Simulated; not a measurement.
# Rb2Li2H2O8, r2SCAN: a self-consistent calculation at fixed positions

Program: an electronic-structure code (development build), plane waves with its own PAW datasets. The cell is a known structure type with other elements put in, at an estimated volume. It was generated, and needn't be a real material.

## Input

Lengths are in Å, energies in eV and positions fractional. Keys for the starting density, mixing and convergence are left out.

```yaml
crystal:
  lattice:
    - [5.381215, 0.0, 0.0]
    - [-2.690608, 4.660273, 0.0]
    - [0.0, 0.0, 9.139529]
  atoms:
    - { symbol: Rb, position: [0.0, 0.0, 0.0] }
    - { symbol: Rb, position: [0.0, 0.0, 0.5] }
    - { symbol: Li, position: [0.3333, 0.6667, 0.182] }
    - { symbol: Li, position: [0.6667, 0.3333, 0.682] }
    - { symbol: H, position: [0.3333, 0.6667, 0.7951] }
    - { symbol: H, position: [0.6667, 0.3333, 0.2951] }
    - { symbol: O, position: [0.3333, 0.6667, 0.9731] }
    - { symbol: O, position: [0.6667, 0.3333, 0.4731] }
    - { symbol: O, position: [0.3864, 0.349, 0.2387] }
    - { symbol: O, position: [0.651, 0.0374, 0.2387] }
    - { symbol: O, position: [0.9626, 0.6136, 0.2387] }
    - { symbol: O, position: [0.349, 0.3864, 0.7387] }
    - { symbol: O, position: [0.0374, 0.651, 0.7387] }
    - { symbol: O, position: [0.6136, 0.9626, 0.7387] }
kpoints:
  mp_grid: { grid: [4, 4, 2], shift: [0.0, 0.0, 0.5] }
magnetization:
  spin_polarized: false
scf:
  occupations: { method: cold, width: 0.0753 }
  lower_state_search: "off"
hamiltonian:
  pseudopotentials: { kind: paw }
  xc: r2scan
basis:
  ecutwfc: 500
```

## Result

- Free energy: -11519.6945 eV per cell, -822.8353 eV per atom (its zero depends on the PAW datasets)
- Energy extrapolated to zero smearing: -11519.6904 eV per cell
- Valence electrons: 74
- k-points at the start of the run: 10
- Spin: not polarised

Electrons near each atom are the smooth valence density's integral over a sphere (radii in Å: Rb 1.40, Li 1.40, H 0.66, O 0.95). The spheres may overlap, only waves up to 11 Å⁻¹ are summed, and the values aren't ionic charges.

| Atom | Electrons |
|---|---|
| Rb 1 | 7.46 |
| Rb 2 | 7.46 |
| Li 3 | 3.71 |
| Li 4 | 3.71 |
| H 5 | 0.41 |
| H 6 | 0.41 |
| O 7 | 5.28 |
| O 8 | 5.28 |
| O 9 | 5.27 |
| O 10 | 5.27 |
| O 11 | 5.27 |
| O 12 | 5.27 |
| O 13 | 5.27 |
| O 14 | 5.27 |

Long-wave Fourier components of the smooth valence density, as its integral over the cell times exp(-iG·r), in electrons:

| h k l | d, Å | Re | Im |
|---|---|---|---|
| 0 1 0 | 4.660 | 0.32 | 0.00 |
| 1 0 0 | 4.660 | 0.32 | 0.00 |
| 1 -1 0 | 4.660 | 0.31 | 0.00 |
| 0 0 2 | 4.570 | -13.3 | -3.70 |
| 0 1 1 | 4.152 | -3.10 | 10.3 |
| 0 1 -1 | 4.152 | 3.10 | 10.3 |
| 1 0 1 | 4.152 | 3.10 | -10.3 |
| 1 0 -1 | 4.152 | -3.10 | -10.3 |
| 1 -1 1 | 4.152 | -3.10 | 10.3 |
| 1 -1 -1 | 4.152 | 3.10 | 10.3 |
| 0 1 2 | 3.263 | 9.91 | 0.18 |
| 0 1 -2 | 3.263 | 9.91 | -0.18 |
| 1 0 2 | 3.263 | 9.91 | 0.18 |
| 1 0 -2 | 3.263 | 9.91 | -0.18 |

This state isn't known to be the ground state.
